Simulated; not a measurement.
# B4F8, a composed functional: a self-consistent calculation at fixed positions

Program: an electronic-structure code (development build), plane waves with its own PAW datasets. The cell is strained, with displaced atoms. It was generated, and needn't be a real material.

## Input

Lengths are in Å, energies in eV and positions fractional. Keys for the starting density, mixing and convergence are left out.

```yaml
crystal:
  lattice:
    - [5.706736, 0.192953, -0.215153]
    - [0.229672, 6.372289, -0.173112]
    - [-1.27135, -0.161644, 4.709199]
  atoms:
    - { symbol: B, position: [0.628883, 0.064965, 0.492545] }
    - { symbol: B, position: [0.86468, 0.55869, 0.00917] }
    - { symbol: B, position: [0.370293, 0.950065, 0.502815] }
    - { symbol: B, position: [0.12478, 0.446489, 0.988233] }
    - { symbol: F, position: [0.727381, 0.209685, 0.678948] }
    - { symbol: F, position: [0.769832, 0.694554, 0.827615] }
    - { symbol: F, position: [0.279994, 0.803789, 0.324219] }
    - { symbol: F, position: [0.234935, 0.305847, 0.184629] }
    - { symbol: F, position: [0.759594, 0.032016, 0.306384] }
    - { symbol: F, position: [0.761167, 0.536278, 0.195743] }
    - { symbol: F, position: [0.252246, 0.963571, 0.709197] }
    - { symbol: F, position: [0.25766, 0.470363, 0.818861] }
kpoints:
  mp_grid: { grid: [4, 3, 4], shift: [0.0, 0.0, 0.5] }
magnetization:
  spin_polarized: false
scf:
  occupations: { method: fermi_dirac }
  lower_state_search: "off"
hamiltonian:
  pseudopotentials: { kind: paw }
  xc: { exchange: r2scan, correlation: pbe }
basis:
  ecutwfc: 500
```

## Result

- Free energy: -7110.8167 eV per cell, -592.5681 eV per atom (its zero depends on the PAW datasets)
- Energy extrapolated to zero smearing: -7110.8167 eV per cell
- Valence electrons: 68
- k-points at the start of the run: 24
- Spin: not polarised

Electrons near each atom are the smooth valence density's integral over a sphere (radii in Å: B 1.15, F 0.96). The spheres may overlap, only waves up to 11 Å⁻¹ are summed, and the values aren't ionic charges.

| Atom | Electrons |
|---|---|
| B 1 | 5.35 |
| B 2 | 6.23 |
| B 3 | 5.36 |
| B 4 | 5.32 |
| F 5 | 6.92 |
| F 6 | 6.95 |
| F 7 | 6.94 |
| F 8 | 6.88 |
| F 9 | 6.88 |
| F 10 | 6.95 |
| F 11 | 6.86 |
| F 12 | 6.90 |

Long-wave Fourier components of the smooth valence density, as its integral over the cell times exp(-iG·r), in electrons:

| h k l | d, Å | Re | Im |
|---|---|---|---|
| 0 1 0 | 6.355 | -0.73 | 0.15 |
| 1 0 0 | 5.447 | -0.27 | 0.07 |
| 0 0 1 | 4.654 | 0.94 | -0.20 |
| 1 1 0 | 4.248 | -5.51 | -0.38 |
| 1 0 -1 | 4.201 | 4.80 | 0.17 |
| 1 -1 0 | 4.032 | -5.73 | -0.59 |
| 0 1 -1 | 3.847 | -17.4 | 0.71 |
| 0 1 1 | 3.668 | -17.0 | 0.50 |
| 1 1 -1 | 3.651 | -11.1 | -0.94 |
| 1 -1 -1 | 3.374 | 8.74 | 0.34 |
| 0 2 0 | 3.177 | 6.72 | 0.40 |
| 1 0 1 | 3.115 | 6.24 | -1.06 |
| 1 2 0 | 2.810 | 24.1 | -1.34 |
| 1 -1 1 | 2.800 | 14.4 | -0.69 |

This state isn't known to be the ground state.
